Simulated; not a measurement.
# ZnGeIn2, r2SCAN: a self-consistent calculation at fixed positions

Program: an electronic-structure code (development build), plane waves with its own PAW datasets. The cell is a known structure type with other elements put in, at an estimated volume, with no exact symmetry. It was generated, and needn't be a real material.

## Input

Lengths are in Å, energies in eV and positions fractional. Keys for the starting density, mixing and convergence are left out.

```yaml
crystal:
  lattice:
    - [0.03924191, 3.51275096, 3.57304003]
    - [3.58848408, -0.0283891, 3.64067104]
    - [3.54174416, 3.53364205, 0.01835082]
  atoms:
    - { symbol: Zn, position: [0.786699, 0.731636, 0.727836] }
    - { symbol: Ge, position: [0.509671, 0.468347, 0.459221] }
    - { symbol: In, position: [0.038278, 0.989932, 0.988347] }
    - { symbol: In, position: [0.239518, 0.226305, 0.264743] }
kpoints:
  mp_grid: { grid: [5, 4, 5], shift: [0.5, 0.5, 0.0] }
magnetization:
  spin_polarized: false
scf:
  occupations: { method: gaussian, width: 0.0801 }
  lower_state_search: "off"
hamiltonian:
  pseudopotentials: { kind: paw }
  xc: r2scan
basis:
  ecutwfc: 500
```

## Result

- Free energy: -18851.1277 eV per cell, -4712.7819 eV per atom (its zero depends on the PAW datasets)
- Energy extrapolated to zero smearing: -18851.1249 eV per cell
- Valence electrons: 52
- k-points at the start of the run: 50
- Spin: not polarised

Electrons near each atom are the smooth valence density's integral over a sphere (radii in Å: Zn 1.40, Ge 1.40, In 1.40). The spheres may overlap, only waves up to 11 Å⁻¹ are summed, and the values aren't ionic charges.

| Atom | Electrons |
|---|---|
| Zn 1 | 11.01 |
| Ge 2 | 12.66 |
| In 3 | 11.43 |
| In 4 | 11.42 |

Long-wave Fourier components of the smooth valence density, as its integral over the cell times exp(-iG·r), in electrons:

| h k l | d, Å | Re | Im |
|---|---|---|---|
| 0 1 0 | 4.165 | -1.28 | -1.33 |
| 1 1 1 | 4.121 | -1.90 | -5.65 |
| 0 0 1 | 4.093 | -3.67 | -1.91 |
| 1 0 0 | 4.062 | 0.78 | -1.48 |
| 1 1 0 | 3.597 | 1.39 | -0.86 |
| 0 1 1 | 3.545 | 0.52 | 3.01 |
| 1 0 1 | 3.537 | 1.08 | 1.69 |
| 1 2 1 | 2.556 | 27.4 | 7.40 |
| 0 1 -1 | 2.539 | 28.9 | 0.79 |
| 1 -1 0 | 2.506 | 27.7 | -7.18 |
| 2 1 1 | 2.505 | 27.6 | 0.33 |
| 1 1 2 | 2.502 | 26.8 | 6.44 |
| 1 0 -1 | 2.495 | 27.3 | -6.34 |
| 1 2 0 | 2.186 | -3.92 | -5.03 |

This state isn't known to be the ground state.
